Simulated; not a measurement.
# W2Eu2O8, PBE: a self-consistent calculation at fixed positions

Program: an electronic-structure code (development build), plane waves with its own PAW datasets. The cell is a slab in vacuum. It was generated, and needn't be a real material.

## Input

Lengths are in Å, energies in eV and positions fractional. Keys for the starting density, mixing and convergence are left out.

```yaml
crystal:
  lattice:
    - [6.971139, 0.0, 0.0]
    - [1.768573, 5.194595, 0.0]
    - [0.0, 0.0, 14.09807]
  atoms:
    - { symbol: W, position: [0.983662, 0.234029, 0.223606] }
    - { symbol: W, position: [0.385856, 0.547766, 0.136122] }
    - { symbol: Eu, position: [0.795694, 0.860076, 0.048326] }
    - { symbol: Eu, position: [0.566028, 0.973767, 0.316834] }
    - { symbol: O, position: [0.895573, 0.037322, 0.306833] }
    - { symbol: O, position: [0.347153, 0.719002, 0.257858] }
    - { symbol: O, position: [0.800634, 0.592874, 0.204169] }
    - { symbol: O, position: [0.167155, 0.533579, 0.078458] }
    - { symbol: O, position: [0.463531, 0.765837, 0.053087] }
    - { symbol: O, position: [0.0257, 0.092144, 0.109355] }
    - { symbol: O, position: [0.565562, 0.229109, 0.154819] }
    - { symbol: O, position: [0.199971, 0.286918, 0.278845] }
kpoints:
  mp_grid: { grid: [3, 4, 1], shift: [0.0, 0.5, 0.0] }
magnetization:
  spin_polarized: false
scf:
  occupations: { method: fermi_dirac }
  lower_state_search: "off"
hamiltonian:
  pseudopotentials: { kind: paw }
  xc: pbe
basis:
  ecutwfc: 420
```

## Result

- Free energy: -42835.5212 eV per cell, -3569.6268 eV per atom (its zero depends on the PAW datasets)
- Energy extrapolated to zero smearing: -42834.5589 eV per cell
- Valence electrons: 110
- k-points at the start of the run: 6
- Spin: not polarised

Electrons near each atom are the smooth valence density's integral over a sphere (radii in Å: W 1.40, Eu 1.40, O 0.95). The spheres may overlap, only waves up to 11 Å⁻¹ are summed, and the values aren't ionic charges.

| Atom | Electrons |
|---|---|
| W 1 | 13.50 |
| W 2 | 13.51 |
| Eu 3 | 14.68 |
| Eu 4 | 14.67 |
| O 5 | 5.69 |
| O 6 | 5.61 |
| O 7 | 5.60 |
| O 8 | 5.75 |
| O 9 | 5.64 |
| O 10 | 5.74 |
| O 11 | 5.74 |
| O 12 | 5.70 |

Long-wave Fourier components of the smooth valence density, as its integral over the cell times exp(-iG·r), in electrons:

| h k l | d, Å | Re | Im |
|---|---|---|---|
| 0 0 1 | 14.098 | 37.1 | -80.0 |
| 0 0 2 | 7.049 | -24.5 | -29.5 |
| 1 0 0 | 6.599 | -3.74 | 6.85 |
| 1 0 1 | 5.977 | 4.33 | 4.98 |
| 1 0 -1 | 5.977 | 0.73 | -0.30 |
| 0 1 0 | 5.195 | 11.5 | 5.16 |
| 1 1 0 | 4.926 | -3.46 | 5.56 |
| 0 1 1 | 4.874 | -11.7 | 4.55 |
| 0 1 -1 | 4.874 | -1.74 | 19.2 |
| 1 0 2 | 4.817 | -4.00 | 0.44 |
| 1 0 -2 | 4.817 | 3.01 | 8.32 |
| 0 0 3 | 4.699 | 6.91 | -2.68 |
| 1 1 1 | 4.650 | 3.80 | 8.81 |
| 1 1 -1 | 4.650 | 7.06 | 6.66 |

This state isn't known to be the ground state.
